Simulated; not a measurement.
# Sr2P2Ag2, PBEsol: a self-consistent calculation at fixed positions

Program: an electronic-structure code (development build), plane waves with its own PAW datasets. The cell is a known structure type with other elements put in, then strained and with its atoms displaced. It was generated, and needn't be a real material.

## Input

Lengths are in Å, energies in eV and positions fractional. Keys for the starting density, mixing and convergence are left out.

```yaml
crystal:
  lattice:
    - [2.206901, 3.860696, 0.104977]
    - [-2.230271, 3.874189, 0.121051]
    - [-0.031562, 0.256235, 8.728936]
  atoms:
    - { symbol: Sr, position: [0.005715, 0.004263, 0.995857] }
    - { symbol: Sr, position: [0.999261, 0.037449, 0.495628] }
    - { symbol: P, position: [0.343118, 0.335214, 0.22521] }
    - { symbol: P, position: [0.682403, 0.671694, 0.77111] }
    - { symbol: Ag, position: [0.358879, 0.330891, 0.753121] }
    - { symbol: Ag, position: [0.631526, 0.702905, 0.242433] }
kpoints:
  mp_grid: { grid: [5, 5, 2], shift: [0.0, 0.5, 0.5] }
magnetization:
  spin_polarized: false
scf:
  occupations: { method: fermi_dirac }
  lower_state_search: "off"
hamiltonian:
  pseudopotentials: { kind: paw }
  xc: pbesol
basis:
  ecutwfc: 420
```

## Result

- Free energy: -23513.3509 eV per cell, -3918.8918 eV per atom (its zero depends on the PAW datasets)
- Energy extrapolated to zero smearing: -23513.3453 eV per cell
- Valence electrons: 68
- k-points at the start of the run: 25
- Spin: not polarised

Electrons near each atom are the smooth valence density's integral over a sphere (radii in Å: Sr 1.40, P 1.39, Ag 1.40). The spheres may overlap, only waves up to 11 Å⁻¹ are summed, and the values aren't ionic charges.

| Atom | Electrons |
|---|---|
| Sr 1 | 8.03 |
| Sr 2 | 7.97 |
| P 3 | 4.44 |
| P 4 | 4.42 |
| Ag 5 | 18.15 |
| Ag 6 | 18.17 |

Long-wave Fourier components of the smooth valence density, as the integral over the cell of the density times exp(-iG·r), in electrons:

| h k l | d, Å | Re | Im |
|---|---|---|---|
| 0 0 1 | 8.718 | 2.55 | 0.02 |
| 0 0 2 | 4.359 | -23.9 | -0.30 |
| 1 1 0 | 3.862 | -4.05 | -0.45 |
| 0 1 0 | 3.857 | -2.45 | -0.28 |
| 1 0 0 | 3.838 | -10.0 | -0.55 |
| 1 1 1 | 3.610 | -21.8 | 2.18 |
| 0 1 1 | 3.574 | 20.9 | -1.16 |
| 1 0 1 | 3.543 | 15.9 | 0.99 |
| 1 0 -1 | 3.483 | -17.7 | -0.91 |
| 0 1 -1 | 3.482 | -21.7 | 4.10 |
| 1 1 -1 | 3.457 | 20.2 | -0.81 |
| 1 1 2 | 2.978 | 21.1 | -1.51 |
| 0 1 2 | 2.941 | 20.9 | -1.56 |
| 1 0 2 | 2.914 | 26.9 | 1.31 |

This state isn't known to be the ground state.
